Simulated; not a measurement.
# Si2Zr6, r2SCAN: a self-consistent calculation at fixed positions

Program: an electronic-structure code (development build), plane waves with its own PAW datasets. The cell is a known structure type with other elements put in, at an estimated volume. It was generated, and needn't be a real material.

## Input

Lengths are in Å, energies in eV and positions fractional. Keys for the starting density, mixing and convergence are left out.

```yaml
crystal:
  lattice:
    - [5.413388, 0.0, 0.0]
    - [0.0, 5.413388, 0.0]
    - [0.0, 0.0, 5.413388]
  atoms:
    - { symbol: Si, position: [0.0, 0.0, 0.0] }
    - { symbol: Si, position: [0.5, 0.5, 0.5] }
    - { symbol: Zr, position: [0.25, 0.0, 0.5] }
    - { symbol: Zr, position: [0.5, 0.75, 0.0] }
    - { symbol: Zr, position: [0.75, 0.0, 0.5] }
    - { symbol: Zr, position: [0.5, 0.25, 0.0] }
    - { symbol: Zr, position: [0.0, 0.5, 0.75] }
    - { symbol: Zr, position: [0.0, 0.5, 0.25] }
kpoints:
  mp_grid: { grid: [4, 4, 4], shift: [0.0, 0.0, 0.0] }
magnetization:
  spin_polarized: false
scf:
  occupations: { method: fermi_dirac, width: 0.116 }
  lower_state_search: "off"
hamiltonian:
  pseudopotentials: { kind: paw }
  xc: r2scan
basis:
  ecutwfc: 500
```

## Result

- Free energy: -26451.4103 eV per cell, -3306.4263 eV per atom (its zero depends on the PAW datasets)
- Energy extrapolated to zero smearing: -26451.2093 eV per cell
- Valence electrons: 80
- k-points at the start of the run: 10
- Spin: not polarised

Electrons near each atom are the smooth valence density's integral over a sphere (radii in Å: Si 1.40, Zr 1.40). The spheres may overlap, only waves up to 11 Å⁻¹ are summed, and the values aren't ionic charges.

| Atom | Electrons |
|---|---|
| Si 1 | 3.32 |
| Si 2 | 3.32 |
| Zr 3 | 10.22 |
| Zr 4 | 10.22 |
| Zr 5 | 10.22 |
| Zr 6 | 10.22 |
| Zr 7 | 10.22 |
| Zr 8 | 10.22 |

Long-wave Fourier components of the smooth valence density, as the integral over the cell of the density times exp(-iG·r), in electrons:

| h k l | d, Å | Re | Im |
|---|---|---|---|
| 0 1 1 | 3.828 | -11.5 | 0.00 |
| 0 1 -1 | 3.828 | -11.5 | 0.00 |
| 1 0 1 | 3.828 | -11.5 | 0.00 |
| 1 0 -1 | 3.828 | -11.5 | 0.00 |
| 1 1 0 | 3.828 | -11.5 | 0.00 |
| 1 -1 0 | 3.828 | -11.5 | 0.00 |
| 0 0 2 | 2.707 | 12.2 | 0.00 |
| 0 2 0 | 2.707 | 12.2 | 0.00 |
| 2 0 0 | 2.707 | 12.2 | 0.00 |
| 0 1 2 | 2.421 | 17.6 | 0.00 |
| 0 1 -2 | 2.421 | 17.6 | 0.00 |
| 0 2 1 | 2.421 | -17.6 | 0.00 |
| 0 2 -1 | 2.421 | -17.6 | 0.00 |
| 1 0 2 | 2.421 | -17.6 | 0.00 |

This state isn't known to be the ground state.
